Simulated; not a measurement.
# PbO3Cr, PBE +U with spin-orbit coupling: a self-consistent calculation at fixed positions

Program: an electronic-structure code (development build), plane waves with its own PAW datasets. The cell is a known structure type with other elements put in, at an estimated volume. It was generated, and needn't be a real material.

## Input

Lengths are in Å, energies in eV and positions fractional. Keys for the starting density, mixing and convergence are left out.

```yaml
crystal:
  lattice:
    - [2.904008, 2.90746, 0.0]
    - [2.904008, -2.90746, 0.0]
    - [0.0, 0.0, -4.076459]
  atoms:
    - { symbol: Pb, position: [0.0, 0.0, 0.0] }
    - { symbol: O, position: [0.482, 0.038, 0.5] }
    - { symbol: O, position: [0.962, 0.518, 0.5] }
    - { symbol: O, position: [0.48, 0.52, 0.0] }
    - { symbol: Cr, position: [0.469, 0.531, 0.5], spin: 3, spin_axis: [0.0, 0.0, -1.0] }
kpoints:
  mp_grid: { grid: [5, 5, 5], shift: [0.5, 0.5, 0.5] }
magnetization:
  noncollinear: true
  spin_orbit: true
scf:
  occupations: { method: gaussian, width: 0.1741 }
hamiltonian:
  pseudopotentials: { kind: paw_fr }
  xc: pbe
  hubbard:
    projectors: all-electron-ortho-atomic
    sites: [{ species: Cr, l: d, u_eff: 3.39 }]
basis:
  ecutwfc: 420
```

## Result

- Free energy: -17021.6933 eV per cell, -3404.3387 eV per atom (its zero depends on the PAW datasets)
- Energy extrapolated to zero smearing: -17021.6681 eV per cell
- Valence electrons: 46
- k-points at the start of the run: 45
- Spin: spinor wavefunctions
- Total spin moment of the cell: about (0.0, 0.0, -2.0) μB

Electrons near each atom are the smooth valence density's integral over a sphere (radii in Å: Pb 1.40, O 0.95, Cr 1.40). The spheres may overlap, only waves up to 11 Å⁻¹ are summed, and the values aren't ionic charges. The spin moments are the program's own, under a smooth weight round each atom that overlaps its neighbours', so an atom can show some of a neighbour's spin and they needn't add up to the total.

| Atom | Electrons | Spin moment (x, y, z), μB |
|---|---|---|
| Pb 1 | 11.70 | 0.00, 0.00, 0.01 |
| O 2 | 5.55 | 0.00, 0.00, 0.07 |
| O 3 | 5.55 | 0.00, 0.00, 0.07 |
| O 4 | 5.56 | 0.00, 0.00, 0.06 |
| Cr 5 | 13.51 | 0.00, 0.00, -2.44 |

Eigenvalues of the Hubbard occupation matrices (spin and orbital together):

- Cr 5 3d: 0.09 0.10 0.10 0.23 0.24 0.36 0.36 0.92 0.93 0.93

Long-wave Fourier components of the smooth valence density, as the integral over the cell of the density times exp(-iG·r), in electrons:

| h k l | d, Å | Re | Im |
|---|---|---|---|
| 1 0 0 | 4.109 | -6.31 | -2.09 |
| 0 1 0 | 4.109 | -6.31 | 2.09 |
| 0 0 1 | 4.077 | -6.44 | 0.00 |
| 1 -1 0 | 2.908 | 11.5 | 1.49 |
| 1 1 0 | 2.904 | 11.9 | 0.00 |
| 1 0 1 | 2.894 | 11.7 | 0.65 |
| 1 0 -1 | 2.894 | 11.7 | 0.65 |
| 0 1 1 | 2.894 | 11.7 | -0.65 |
| 0 1 -1 | 2.894 | 11.7 | -0.65 |
| 1 -1 1 | 2.367 | 8.88 | 0.51 |
| 1 -1 -1 | 2.367 | 8.88 | 0.51 |
| 1 1 1 | 2.365 | 8.81 | 0.00 |
| 1 1 -1 | 2.365 | 8.81 | 0.00 |
| 2 0 0 | 2.055 | 19.5 | 5.46 |

This state isn't known to be the ground state.
